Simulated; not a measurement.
# Co2Si2Ce2, r2SCAN +U: a self-consistent calculation at fixed positions

Program: an electronic-structure code (development build), plane waves with its own PAW datasets. The cell is a known structure type with other elements put in, at an estimated volume. It was generated, and needn't be a real material.

## Input

Lengths are in Å, energies in eV and positions fractional. Keys for the starting density, mixing and convergence are left out.

```yaml
crystal:
  lattice:
    - [4.09331862, 0.0, 0.0]
    - [0.0, 4.09331862, 0.0]
    - [0.0, 0.0, 6.76398947]
  atoms:
    - { symbol: Co, position: [0.0, 0.0, 0.0], spin: 3.0 }
    - { symbol: Co, position: [0.5, 0.5, 0.0], spin: -3.0 }
    - { symbol: Si, position: [0.0, 0.5, 0.83] }
    - { symbol: Si, position: [0.5, 0.0, 0.17] }
    - { symbol: Ce, position: [0.0, 0.5, 0.33], spin: 1.0 }
    - { symbol: Ce, position: [0.5, 0.0, 0.67], spin: -1.0 }
kpoints:
  mp_grid: { grid: [5, 5, 3], shift: [0.5, 0.5, 0.0] }
magnetization:
  spin_polarized: true
scf:
  occupations: { method: methfessel_paxton, width: 0.011 }
hamiltonian:
  pseudopotentials: { kind: paw }
  xc: r2scan
  hubbard:
    projectors: all-electron-ortho-atomic
    sites:
      - { species: Ce, l: f, u_eff: 3.1 }
      - { species: Co, l: d, u_eff: 1.74 }
basis:
  ecutwfc: 500
```

## Result

- Free energy: -24721.4008 eV per cell, -4120.2335 eV per atom (its zero depends on the PAW datasets)
- Energy extrapolated to zero smearing: -24721.4008 eV per cell
- Valence electrons: 66
- k-points at the start of the run: 18
- Spin: collinear
- Total spin moment of the cell: about 0.1 μB

Electrons near each atom are the smooth valence density's integral over a sphere (radii in Å: Co 1.39, Si 1.40, Ce 1.40). The spheres may overlap, only waves up to 11 Å⁻¹ are summed, and the values aren't ionic charges. The spin moments are the program's own, from other spheres that don't overlap.

| Atom | Electrons | Spin moment, μB |
|---|---|---|
| Co 1 | 16.92 | 1.57 |
| Co 2 | 16.92 | -1.58 |
| Si 3 | 3.67 | 0.00 |
| Si 4 | 3.67 | -0.01 |
| Ce 5 | 9.41 | 1.01 |
| Ce 6 | 9.41 | -0.97 |

Long-wave Fourier components of the smooth valence density, as its integral over the cell times exp(-iG·r), in electrons:

| h k l | d, Å | Re | Im |
|---|---|---|---|
| 0 0 1 | 6.764 | 25.6 | 0.00 |
| 0 1 0 | 4.093 | 0.03 | 0.00 |
| 1 0 0 | 4.093 | 0.03 | 0.00 |
| 0 1 1 | 3.502 | -0.02 | 7.27 |
| 0 1 -1 | 3.502 | -0.02 | -7.27 |
| 1 0 1 | 3.502 | -0.02 | -7.29 |
| 1 0 -1 | 3.502 | -0.02 | 7.29 |
| 0 0 2 | 3.382 | 18.7 | 0.00 |
| 1 1 0 | 2.894 | 14.2 | 0.00 |
| 1 -1 0 | 2.894 | 14.2 | 0.00 |
| 1 1 1 | 2.661 | 26.4 | 0.00 |
| 1 1 -1 | 2.661 | 26.4 | 0.00 |
| 1 -1 1 | 2.661 | 26.4 | 0.00 |
| 1 -1 -1 | 2.661 | 26.4 | 0.00 |

A later search on this cell and these settings reached a state 3.8 meV per atom lower, so the state above isn't the ground state. An open f shell has many self-consistent states, and a run often ends in a higher one.
